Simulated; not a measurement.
# Nb4Se8Ga, r2SCAN: a self-consistent calculation at fixed positions

Program: an electronic-structure code (development build), plane waves with its own PAW datasets. The cell is a slab in vacuum. It was generated, and needn't be a real material.

## Input

Lengths are in Å, energies in eV and positions fractional. Keys for the starting density, mixing and convergence are left out.

```yaml
crystal:
  lattice:
    - [7.397753, 0.0, 0.0]
    - [3.591431, -6.446691, 0.0]
    - [0.0, 0.0, 22.26187636]
  atoms:
    - { symbol: Nb, position: [0.484939, 0.567086, 0.50166028] }
    - { symbol: Nb, position: [0.714282, 0.703847, 0.61818133] }
    - { symbol: Nb, position: [0.978322, 0.568133, 0.50211715] }
    - { symbol: Nb, position: [0.581251, 0.92567, 0.51022011] }
    - { symbol: Se, position: [0.899557, 0.832883, 0.56858345] }
    - { symbol: Se, position: [0.675907, 0.710478, 0.42998031] }
    - { symbol: Se, position: [0.316371, 0.85614, 0.576644] }
    - { symbol: Se, position: [0.85972, 0.348787, 0.57957569] }
    - { symbol: Se, position: [0.21098, 0.241295, 0.42191336] }
    - { symbol: Se, position: [0.419776, 0.343459, 0.56202156] }
    - { symbol: Se, position: [0.71957, 0.187825, 0.43916264] }
    - { symbol: Se, position: [0.238268, 0.639214, 0.43506196] }
    - { symbol: Ga, position: [0.028164, 0.084361, 0.38181867] }
kpoints:
  mp_grid: { grid: [3, 3, 1], shift: [0.0, 0.0, 0.0] }
magnetization:
  spin_polarized: false
scf:
  occupations: { method: fermi_dirac, width: 0.0265 }
  lower_state_search: "off"
hamiltonian:
  pseudopotentials: { kind: paw }
  xc: r2scan
efield:
  axis: 3
  dipole_correction: true
basis:
  ecutwfc: 500
```

## Result

- Free energy: -65873.4142 eV per cell, -5067.1857 eV per atom (its zero depends on the PAW datasets)
- Energy extrapolated to zero smearing: -65873.4021 eV per cell
- Valence electrons: 193
- k-points at the start of the run: 5
- Spin: not polarised

Electrons near each atom are the smooth valence density's integral over a sphere (radii in Å: Nb 1.40, Se 1.40, Ga 1.40). The spheres may overlap, only waves up to 11 Å⁻¹ are summed, and the values aren't ionic charges.

| Atom | Electrons |
|---|---|
| Nb 1 | 11.62 |
| Nb 2 | 11.48 |
| Nb 3 | 11.40 |
| Nb 4 | 11.54 |
| Se 5 | 15.63 |
| Se 6 | 15.38 |
| Se 7 | 15.10 |
| Se 8 | 15.05 |
| Se 9 | 15.01 |
| Se 10 | 15.12 |
| Se 11 | 14.99 |
| Se 12 | 15.30 |
| Ga 13 | 11.85 |

Long-wave Fourier components of the smooth valence density, as its integral over the cell times exp(-iG·r), in electrons:

| h k l | d, Å | Re | Im |
|---|---|---|---|
| 0 0 1 | 22.262 | -172 | 2.16 |
| 0 0 2 | 11.131 | 118 | -3.46 |
| 0 0 3 | 7.421 | -49.1 | 3.59 |
| 1 0 0 | 6.463 | -2.92 | 12.5 |
| 0 1 0 | 6.447 | -10.0 | 15.7 |
| 1 1 0 | 6.370 | -3.78 | -6.47 |
| 1 0 1 | 6.206 | -4.92 | -17.0 |
| 1 0 -1 | 6.206 | 15.8 | -4.28 |
| 0 1 1 | 6.192 | -1.86 | -20.4 |
| 0 1 -1 | 6.192 | 24.2 | -9.09 |
| 1 1 1 | 6.124 | 4.31 | -3.30 |
| 1 1 -1 | 6.124 | 3.22 | 7.93 |
| 1 0 2 | 5.589 | 3.62 | 14.9 |
| 1 0 -2 | 5.589 | -26.6 | -2.24 |

This state isn't known to be the ground state.
